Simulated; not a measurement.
# K2PtS2, r2SCAN: a self-consistent calculation at fixed positions

Program: an electronic-structure code (development build), plane waves with its own PAW datasets. The cell is a known structure type with other elements put in, at an estimated volume, with no exact symmetry. It was generated, and needn't be a real material.

## Input

Lengths are in Å, energies in eV and positions fractional. Keys for the starting density, mixing and convergence are left out.

```yaml
crystal:
  lattice:
    - [-0.05014472, 0.00355487, 3.68899149]
    - [4.75754727, -3.5682835, 1.7755495]
    - [4.79363891, 3.54968422, -1.9064299]
  atoms:
    - { symbol: K, position: [0.537791, 0.667652, 0.71969] }
    - { symbol: K, position: [0.549305, 0.340585, 0.312714] }
    - { symbol: Pt, position: [0.047758, 0.984739, 0.005826] }
    - { symbol: S, position: [0.697251, 0.819992, 0.238362] }
    - { symbol: S, position: [0.364501, 0.209414, 0.805791] }
kpoints:
  mp_grid: { grid: [6, 3, 3], shift: [0.5, 0.5, 0.0] }
magnetization:
  spin_polarized: false
scf:
  occupations: { method: fermi_dirac }
  lower_state_search: "off"
hamiltonian:
  pseudopotentials: { kind: paw }
  xc: r2scan
basis:
  ecutwfc: 500
```

## Result

- Free energy: -17438.4602 eV per cell, -3487.6920 eV per atom (its zero depends on the PAW datasets)
- Energy extrapolated to zero smearing: -17438.4600 eV per cell
- Valence electrons: 48
- k-points at the start of the run: 27
- Spin: not polarised

Electrons near each atom are the smooth valence density's integral over a sphere (radii in Å: K 1.40, Pt 1.40, S 1.32). The spheres may overlap, only waves up to 11 Å⁻¹ are summed, and the values aren't ionic charges.

| Atom | Electrons |
|---|---|
| K 1 | 7.85 |
| K 2 | 7.84 |
| Pt 3 | 17.22 |
| S 4 | 5.53 |
| S 5 | 5.45 |

Long-wave Fourier components of the smooth valence density, as the integral over the cell of the density times exp(-iG·r), in electrons:

| h k l | d, Å | Re | Im |
|---|---|---|---|
| 0 1 0 | 5.719 | 11.2 | 1.38 |
| 0 0 1 | 5.698 | 13.3 | -0.41 |
| 0 1 1 | 4.774 | 14.0 | 0.06 |
| 0 1 -1 | 3.561 | 17.6 | 2.23 |
| 1 0 -1 | 3.472 | 8.30 | -3.39 |
| 1 1 0 | 3.409 | 11.6 | -2.41 |
| 1 0 0 | 3.277 | -2.16 | 0.03 |
| 1 1 -1 | 3.272 | 1.32 | 0.12 |
| 0 2 1 | 2.910 | 21.7 | -0.56 |
| 0 1 2 | 2.902 | 19.3 | -1.95 |
| 0 2 0 | 2.860 | 2.01 | 2.86 |
| 0 0 2 | 2.849 | -1.74 | 2.06 |
| 1 -1 -1 | 2.735 | 13.0 | -4.56 |
| 1 0 -2 | 2.728 | 18.0 | -2.76 |

This state isn't known to be the ground state.
